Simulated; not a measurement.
# Be2Fe2F6, r2SCAN: a self-consistent calculation at fixed positions

Program: an electronic-structure code (development build), plane waves with its own PAW datasets. The cell is a slab in vacuum. It was generated, and needn't be a real material.

## Input

Lengths are in Å, energies in eV and positions fractional. Keys for the starting density, mixing and convergence are left out.

```yaml
crystal:
  lattice:
    - [7.149418, 0.0, 0.0]
    - [0.027254, 2.933536, 0.0]
    - [0.0, 0.0, 14.623496]
  atoms:
    - { symbol: Be, position: [0.738344, 0.952425, 0.13976] }
    - { symbol: Be, position: [0.241935, 0.442647, 0.127913] }
    - { symbol: Fe, position: [0.990018, 0.450779, 0.2948] }
    - { symbol: Fe, position: [0.508294, 0.426612, 0.3011] }
    - { symbol: F, position: [0.750196, 0.455537, 0.245013] }
    - { symbol: F, position: [0.247391, 0.945794, 0.028604] }
    - { symbol: F, position: [0.05567, 0.970781, 0.217612] }
    - { symbol: F, position: [0.549144, 0.466473, 0.061242] }
    - { symbol: F, position: [0.94021, 0.4504, 0.05786] }
    - { symbol: F, position: [0.444791, 0.985629, 0.216165] }
kpoints:
  mp_grid: { grid: [3, 6, 1], shift: [0.5, 0.0, 0.0] }
magnetization:
  spin_polarized: false
scf:
  occupations: { method: fermi_dirac, width: 0.0103 }
  lower_state_search: "off"
hamiltonian:
  pseudopotentials: { kind: paw }
  xc: r2scan
basis:
  ecutwfc: 500
```

## Result

- Free energy: -14005.6426 eV per cell, -1400.5643 eV per atom (its zero depends on the PAW datasets)
- Energy extrapolated to zero smearing: -14005.6403 eV per cell
- Valence electrons: 78
- k-points at the start of the run: 10
- Spin: not polarised

Electrons near each atom are the smooth valence density's integral over a sphere (radii in Å: Be 1.31, Fe 1.40, F 0.96). The spheres may overlap, only waves up to 11 Å⁻¹ are summed, and the values aren't ionic charges.

| Atom | Electrons |
|---|---|
| Be 1 | 0.92 |
| Be 2 | 0.99 |
| Fe 3 | 15.88 |
| Fe 4 | 15.65 |
| F 5 | 6.79 |
| F 6 | 6.59 |
| F 7 | 6.77 |
| F 8 | 6.58 |
| F 9 | 6.57 |
| F 10 | 6.75 |

Long-wave Fourier components of the smooth valence density, as its integral over the cell times exp(-iG·r), in electrons:

| h k l | d, Å | Re | Im |
|---|---|---|---|
| 0 0 1 | 14.623 | 16.2 | -59.2 |
| 0 0 2 | 7.312 | -27.1 | -3.29 |
| 1 0 0 | 7.149 | -0.09 | 1.59 |
| 1 0 1 | 6.423 | 4.82 | -3.70 |
| 1 0 -1 | 6.423 | -3.79 | -3.75 |
| 1 0 2 | 5.112 | -2.09 | -7.30 |
| 1 0 -2 | 5.112 | 1.16 | -6.21 |
| 0 0 3 | 4.875 | 23.4 | 17.6 |
| 1 0 3 | 4.027 | -3.62 | 0.98 |
| 1 0 -3 | 4.027 | 2.73 | -2.09 |
| 0 0 4 | 3.656 | 27.1 | -29.7 |
| 2 0 0 | 3.575 | 30.2 | 0.55 |
| 2 0 1 | 3.472 | -3.08 | -27.5 |
| 2 0 -1 | 3.472 | -3.64 | 28.2 |

This state isn't known to be the ground state.
